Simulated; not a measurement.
# LaZn5, PBE with spin-orbit coupling: a self-consistent calculation at fixed positions

Program: an electronic-structure code (development build), plane waves with its own PAW datasets. The cell is a known structure type with other elements put in, at an estimated volume, with no exact symmetry. It was generated, and needn't be a real material.

## Input

Lengths are in Å, energies in eV and positions fractional. Keys for the starting density, mixing and convergence are left out.

```yaml
crystal:
  lattice:
    - [2.7430596, 4.91399057, -0.12944108]
    - [-2.58530496, 4.82291113, -0.26455742]
    - [0.1049478, -0.17668601, 4.10228254]
  atoms:
    - { symbol: La, position: [0.990309, 0.012297, 0.962125] }
    - { symbol: Zn, position: [0.377731, 0.318422, 0.000732] }
    - { symbol: Zn, position: [0.657056, 0.679078, 0.001288] }
    - { symbol: Zn, position: [0.490868, 0.555164, 0.481126] }
    - { symbol: Zn, position: [0.447807, 0.034002, 0.472111] }
    - { symbol: Zn, position: [0.018552, 0.504291, 0.478712] }
kpoints:
  mp_grid: { grid: [4, 4, 5], shift: [0.5, 0.0, 0.0] }
magnetization:
  noncollinear: true
  spin_orbit: true
scf:
  occupations: { method: gaussian, width: 0.1001 }
hamiltonian:
  pseudopotentials: { kind: paw_fr }
  xc: pbe
basis:
  ecutwfc: 420
```

## Result

- Free energy: -22852.0900 eV per cell, -3808.6817 eV per atom (its zero depends on the PAW datasets)
- Energy extrapolated to zero smearing: -22852.0843 eV per cell
- Valence electrons: 71
- k-points at the start of the run: 40
- Spin: spinor wavefunctions, with every site's spin moment under 0.01 μB

Electrons near each atom are the smooth valence density's integral over a sphere (radii in Å: La 1.40, Zn 1.40). The spheres may overlap, only waves up to 11 Å⁻¹ are summed, and the values aren't ionic charges.

| Atom | Electrons |
|---|---|
| La 1 | 8.24 |
| Zn 2 | 11.49 |
| Zn 3 | 11.48 |
| Zn 4 | 11.45 |
| Zn 5 | 11.54 |
| Zn 6 | 11.39 |

Long-wave Fourier components of the smooth valence density, as its integral over the cell times exp(-iG·r), in electrons:

| h k l | d, Å | Re | Im |
|---|---|---|---|
| 1 1 0 | 4.853 | -12.1 | -1.88 |
| 1 0 0 | 4.739 | -15.7 | -3.23 |
| 0 1 0 | 4.595 | -11.5 | 0.97 |
| 0 0 1 | 4.088 | -3.56 | -2.85 |
| 1 1 -1 | 3.266 | 6.18 | 0.12 |
| 0 1 -1 | 3.193 | 5.10 | -3.48 |
| 1 0 1 | 3.104 | 0.51 | 8.03 |
| 1 0 -1 | 3.086 | 1.88 | 3.34 |
| 1 1 1 | 3.003 | 4.91 | 5.42 |
| 0 1 1 | 2.932 | 4.76 | -0.10 |
| 2 1 0 | 2.810 | 10.4 | 4.29 |
| 1 2 0 | 2.721 | 12.6 | 2.40 |
| 1 -1 0 | 2.660 | 10.8 | -1.63 |
| 2 2 0 | 2.426 | 13.7 | -2.65 |

This state isn't known to be the ground state.
